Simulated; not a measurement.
# Zr2O8Ge2, PBE with spin-orbit coupling: a self-consistent calculation at fixed positions

Program: an electronic-structure code (development build), plane waves with its own PAW datasets. The cell is strained, with displaced atoms. It was generated, and needn't be a real material.

## Input

Lengths are in Å, energies in eV and positions fractional. Keys for the starting density, mixing and convergence are left out.

```yaml
crystal:
  lattice:
    - [-0.005427, 4.8196, -0.007051]
    - [4.790945, -0.005427, 0.003125]
    - [2.389371, 2.41473, -5.17596]
  atoms:
    - { symbol: Zr, position: [0.462482, 0.464679, 0.001234] }
    - { symbol: Zr, position: [0.286552, 0.799118, 0.487672] }
    - { symbol: O, position: [0.264696, 0.313102, 0.849609] }
    - { symbol: O, position: [0.088499, 0.151257, 0.364051] }
    - { symbol: O, position: [0.921585, 0.779937, 0.815717] }
    - { symbol: O, position: [0.615779, 0.519312, 0.316695] }
    - { symbol: O, position: [0.513673, 0.942072, 0.627939] }
    - { symbol: O, position: [0.67726, 0.139364, 0.137348] }
    - { symbol: O, position: [0.842189, 0.391584, 0.684034] }
    - { symbol: O, position: [0.167898, 0.780398, 0.147862] }
    - { symbol: Ge, position: [0.004356, 0.030798, 0.955319] }
    - { symbol: Ge, position: [0.765128, 0.235205, 0.493749] }
kpoints:
  mp_grid: { grid: [4, 4, 4], shift: [0.0, 0.0, 0.5] }
magnetization:
  noncollinear: true
  spin_orbit: true
scf:
  occupations: { method: methfessel_paxton, width: 0.0196 }
hamiltonian:
  pseudopotentials: { kind: paw_fr }
  xc: pbe
basis:
  ecutwfc: 420
```

## Result

- Free energy: -21504.1836 eV per cell, -1792.0153 eV per atom (its zero depends on the PAW datasets)
- Energy extrapolated to zero smearing: -21504.1836 eV per cell
- Valence electrons: 100
- k-points at the start of the run: 32
- Spin: spinor wavefunctions, with every site's spin moment under 0.01 μB

Electrons near each atom are the smooth valence density's integral over a sphere (radii in Å: Zr 1.40, O 0.95, Ge 1.40). The spheres may overlap, only waves up to 11 Å⁻¹ are summed, and the values aren't ionic charges.

| Atom | Electrons |
|---|---|
| Zr 1 | 10.52 |
| Zr 2 | 10.51 |
| O 3 | 6.08 |
| O 4 | 6.07 |
| O 5 | 5.80 |
| O 6 | 5.80 |
| O 7 | 6.10 |
| O 8 | 5.91 |
| O 9 | 5.81 |
| O 10 | 5.79 |
| Ge 11 | 15.43 |
| Ge 12 | 16.46 |

Long-wave Fourier components of the smooth valence density, as the integral over the cell of the density times exp(-iG·r), in electrons:

| h k l | d, Å | Re | Im |
|---|---|---|---|
| 0 0 1 | 5.174 | 0.00 | 2.70 |
| 1 0 1 | 4.374 | 4.95 | -3.02 |
| 1 0 0 | 4.364 | 5.19 | 4.11 |
| 0 1 0 | 4.350 | 8.52 | -11.0 |
| 0 1 1 | 4.345 | -0.33 | 2.98 |
| 1 -1 0 | 3.402 | -1.21 | -1.60 |
| 1 1 1 | 3.394 | -0.62 | 4.57 |
| 1 -1 1 | 2.846 | 26.8 | -0.23 |
| 1 1 2 | 2.839 | 29.0 | 1.26 |
| 1 -1 -1 | 2.838 | 28.7 | -4.31 |
| 1 1 0 | 2.836 | 28.0 | -4.00 |
| 1 0 2 | 2.809 | 5.75 | 9.63 |
| 1 0 -1 | 2.801 | 7.28 | -13.0 |
| 0 1 -1 | 2.801 | 1.11 | 2.07 |

This state isn't known to be the ground state.
